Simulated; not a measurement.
# Yb5Se8Tl, r2SCAN: a self-consistent calculation at fixed positions

Program: an electronic-structure code (development build), plane waves with its own PAW datasets. The cell is a known structure type with other elements put in, then strained and with its atoms displaced. It was generated, and needn't be a real material.

## Input

Lengths are in Å, energies in eV and positions fractional. Keys for the starting density, mixing and convergence are left out.

```yaml
crystal:
  lattice:
    - [0.002414, 3.8031, 0.002491]
    - [9.957738, -1.895226, 0.012145]
    - [2.34608, -0.004641, -9.415211]
  atoms:
    - { symbol: Yb, position: [0.171755, 0.323022, 0.526242] }
    - { symbol: Yb, position: [0.821277, 0.686117, 0.495092] }
    - { symbol: Yb, position: [0.741379, 0.604967, 0.86296] }
    - { symbol: Yb, position: [0.187964, 0.419119, 0.135885] }
    - { symbol: Se, position: [0.721667, 0.29587, 0.986471] }
    - { symbol: Se, position: [0.341752, 0.670727, 0.004463] }
    - { symbol: Se, position: [0.965804, 0.872984, 0.701189] }
    - { symbol: Se, position: [0.069139, 0.163194, 0.309129] }
    - { symbol: Yb, position: [0.47997, 0.022731, 0.484333] }
    - { symbol: Se, position: [0.25103, 0.552265, 0.630586] }
    - { symbol: Se, position: [0.731957, 0.481609, 0.333549] }
    - { symbol: Se, position: [0.541631, 0.173284, 0.673563] }
    - { symbol: Se, position: [0.333877, 0.808373, 0.338093] }
    - { symbol: Tl, position: [0.967546, 0.995935, 0.049251] }
kpoints:
  mp_grid: { grid: [5, 2, 2], shift: [0.5, 0.0, 0.5] }
magnetization:
  spin_polarized: false
scf:
  occupations: { method: fermi_dirac, width: 0.146 }
  lower_state_search: standard
hamiltonian:
  pseudopotentials: { kind: paw }
  xc: r2scan
basis:
  ecutwfc: 500
```

## Result

- Free energy: -124331.7641 eV per cell, -8880.8403 eV per atom (its zero depends on the PAW datasets)
- Energy extrapolated to zero smearing: -124330.9989 eV per cell
- Valence electrons: 261
- k-points at the start of the run: 10
- Spin: not polarised

Electrons near each atom are the smooth valence density's integral over a sphere (radii in Å: Yb 1.40, Se 1.40, Tl 1.40). The spheres may overlap, only waves up to 11 Å⁻¹ are summed, and the values aren't ionic charges.

| Atom | Electrons |
|---|---|
| Yb 1 | 22.17 |
| Yb 2 | 22.40 |
| Yb 3 | 22.23 |
| Yb 4 | 22.19 |
| Se 5 | 15.02 |
| Se 6 | 15.43 |
| Se 7 | 15.04 |
| Se 8 | 15.24 |
| Yb 9 | 22.12 |
| Se 10 | 15.39 |
| Se 11 | 15.19 |
| Se 12 | 15.23 |
| Se 13 | 15.24 |
| Tl 14 | 11.10 |

Long-wave Fourier components of the smooth valence density, as its integral over the cell times exp(-iG·r), in electrons:

| h k l | d, Å | Re | Im |
|---|---|---|---|
| 0 1 0 | 9.667 | -32.6 | 1.03 |
| 0 0 1 | 9.418 | -39.5 | -3.03 |
| 0 1 1 | 7.740 | -39.8 | 2.01 |
| 0 1 -1 | 6.057 | -6.41 | -0.13 |
| 0 2 0 | 4.833 | -1.08 | -15.9 |
| 0 2 1 | 4.794 | 30.2 | -3.62 |
| 0 0 2 | 4.709 | 44.9 | -4.80 |
| 0 1 2 | 4.702 | -32.7 | 1.36 |
| 0 2 -1 | 3.933 | -19.5 | 10.9 |
| 0 1 -2 | 3.882 | 19.8 | -2.08 |
| 0 2 2 | 3.870 | 14.8 | -18.9 |
| 1 0 0 | 3.733 | 7.28 | -7.32 |
| 1 -1 0 | 3.731 | 6.59 | -0.24 |
| 1 -1 -1 | 3.526 | -23.6 | 6.70 |

This state isn't known to be the ground state.
